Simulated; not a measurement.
# Pb2CoTeO6, a composed functional +U: a self-consistent calculation at fixed positions

Program: an electronic-structure code (development build), plane waves with its own PAW datasets. The cell matches entry 2002812 of the Crystallography Open Database, at 0.984 times its volume per atom.

## Input

Lengths are in Å, energies in eV and positions fractional. Keys for the starting density, mixing and convergence are left out.

```yaml
crystal:
  lattice:
    - [-2.81572273, 2.81572273, 3.98083737]
    - [2.81572273, -2.81572273, 3.98083737]
    - [2.81572273, 2.81572273, -3.98083737]
  symmetry: { detect: false, time_reversal: true }
  atoms:
    - { symbol: Pb, position: [0.25, 0.75, 0.5] }
    - { symbol: Pb, position: [0.75, 0.25, 0.5] }
    - { symbol: Co, position: [0.0, 0.0, 0.0], spin: 3.0 }
    - { symbol: Te, position: [0.5, 0.5, 0.0] }
    - { symbol: O, position: [0.26145, 0.26145, 0.5229] }
    - { symbol: O, position: [0.26145, 0.73855, 0.0] }
    - { symbol: O, position: [0.73855, 0.73855, 0.4771] }
    - { symbol: O, position: [0.73855, 0.26145, 0.0] }
    - { symbol: O, position: [0.2596, 0.2596, 0.0] }
    - { symbol: O, position: [0.7404, 0.7404, 0.0] }
kpoints:
  mp_grid: { grid: [4, 4, 5], shift: [0.5, 0.5, 0.5] }
magnetization:
  spin_polarized: true
scf:
  occupations: { method: cold, width: 0.0222 }
  lower_state_search: standard
hamiltonian:
  pseudopotentials: { kind: paw }
  xc:
    exchange: { pbe: { weight: 1.0, kappa: 0.904, mu: 0.2223 } }
    correlation: { pbe: 1.0 }
  hubbard:
    projectors: all-electron-ortho-atomic
    sites: [{ species: Co, l: d, u_eff: 4.0 }]
basis:
  ecutwfc: 420
```

## Result

- Free energy: -39343.3536 eV per cell, -3934.3354 eV per atom (its zero depends on the PAW datasets)
- Energy extrapolated to zero smearing: -39343.3536 eV per cell
- Valence electrons: 97
- k-points at the start of the run: 40
- Spin: collinear
- Total spin moment of the cell: about 3.0 μB

Electrons near each atom are the smooth valence density's integral over a sphere (radii in Å: Pb 1.40, Co 1.39, Te 1.40, O 0.95). The spheres may overlap, only waves up to 11 Å⁻¹ are summed, and the values aren't ionic charges. The spin moments are the program's own, from other spheres that don't overlap.

| Atom | Electrons | Spin moment, μB |
|---|---|---|
| Pb 1 | 11.76 | 0.00 |
| Pb 2 | 11.76 | 0.00 |
| Co 3 | 16.40 | 2.58 |
| Te 4 | 15.60 | 0.02 |
| O 5 | 5.76 | 0.03 |
| O 6 | 5.76 | 0.03 |
| O 7 | 5.76 | 0.03 |
| O 8 | 5.76 | 0.03 |
| O 9 | 5.75 | 0.03 |
| O 10 | 5.75 | 0.03 |

Eigenvalues of the Hubbard occupation matrices (spin up; spin down):

- Co 3 3d: 0.99 0.99 1.00 1.00 1.00; 0.05 0.10 0.11 0.99 0.99

Long-wave Fourier components of the smooth valence density, as its integral over the cell times exp(-iG·r), in electrons:

| h k l | d, Å | Re | Im |
|---|---|---|---|
| 0 1 0 | 4.598 | 0.28 | 0.00 |
| 0 1 -1 | 4.598 | 0.30 | 0.00 |
| 1 0 0 | 4.598 | 0.28 | 0.00 |
| 1 0 -1 | 4.598 | 0.28 | 0.00 |
| 0 0 1 | 3.982 | 16.7 | 0.00 |
| 1 -1 0 | 3.982 | 16.7 | 0.00 |
| 1 1 -1 | 3.981 | 16.6 | 0.00 |
| 1 -1 1 | 2.816 | 26.1 | 0.00 |
| 1 -1 -1 | 2.816 | 26.0 | 0.00 |
| 0 2 -1 | 2.815 | 26.1 | 0.00 |
| 1 1 0 | 2.815 | 26.0 | 0.00 |
| 1 1 -2 | 2.815 | 26.1 | 0.00 |
| 2 0 -1 | 2.815 | 26.0 | 0.00 |
| 0 1 1 | 2.401 | 4.10 | 0.00 |

This state isn't known to be the ground state.
